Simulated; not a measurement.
# PClBa2, PBEsol with spin-orbit coupling: a self-consistent calculation at fixed positions

Program: an electronic-structure code (development build), plane waves with its own PAW datasets. The cell is strained, with displaced atoms. It was generated, and needn't be a real material.

## Input

Lengths are in Å, energies in eV and positions fractional. Keys for the starting density, mixing and convergence are left out.

```yaml
crystal:
  lattice:
    - [2.210545, 3.967897, 0.152201]
    - [-2.278801, 4.007304, 0.099829]
    - [-2.170438, 1.586756, 7.462575]
  atoms:
    - { symbol: P, position: [0.512314, 0.000653, 0.532221] }
    - { symbol: Cl, position: [0.037385, 0.891652, 0.015932] }
    - { symbol: Ba, position: [0.229625, 0.509384, 0.733607] }
    - { symbol: Ba, position: [0.763758, 0.488668, 0.251374] }
kpoints:
  mp_grid: { grid: [5, 5, 3], shift: [0.5, 0.5, 0.5] }
magnetization:
  noncollinear: true
  spin_orbit: true
scf:
  occupations: { method: fermi_dirac, width: 0.0646 }
hamiltonian:
  pseudopotentials: { kind: paw_fr }
  xc: pbesol
basis:
  ecutwfc: 420
```

## Result

- Free energy: -13541.6869 eV per cell, -3385.4217 eV per atom (its zero depends on the PAW datasets)
- Energy extrapolated to zero smearing: -13541.6866 eV per cell
- Valence electrons: 32
- k-points at the start of the run: 38
- Spin: spinor wavefunctions, with every site's spin moment under 0.01 μB

Electrons near each atom are the smooth valence density's integral over a sphere (radii in Å: P 1.39, Cl 1.28, Ba 1.40). The spheres may overlap, only waves up to 11 Å⁻¹ are summed, and the values aren't ionic charges.

| Atom | Electrons |
|---|---|
| P 1 | 4.41 |
| Cl 2 | 6.24 |
| Ba 3 | 7.42 |
| Ba 4 | 7.37 |

Long-wave Fourier components of the smooth valence density, as its integral over the cell times exp(-iG·r), in electrons:

| h k l | d, Å | Re | Im |
|---|---|---|---|
| 0 0 1 | 7.434 | 0.80 | 0.29 |
| 0 1 1 | 3.888 | 0.97 | 3.23 |
| 1 1 0 | 3.877 | 0.90 | 2.31 |
| 1 0 0 | 3.856 | 2.74 | -0.85 |
| 1 1 1 | 3.827 | -2.67 | 0.06 |
| 0 0 2 | 3.717 | -2.54 | -2.85 |
| 0 1 0 | 3.703 | -3.27 | 2.82 |
| 1 0 -1 | 3.606 | -2.23 | -0.02 |
| 1 0 1 | 3.264 | 13.7 | -1.41 |
| 0 1 2 | 3.234 | 13.3 | 1.73 |
| 1 1 -1 | 3.146 | 12.7 | 2.08 |
| 1 1 2 | 3.069 | 2.91 | 1.88 |
| 0 1 -1 | 2.938 | 1.48 | 2.09 |
| 1 0 -2 | 2.855 | 1.74 | -0.58 |

This state isn't known to be the ground state.
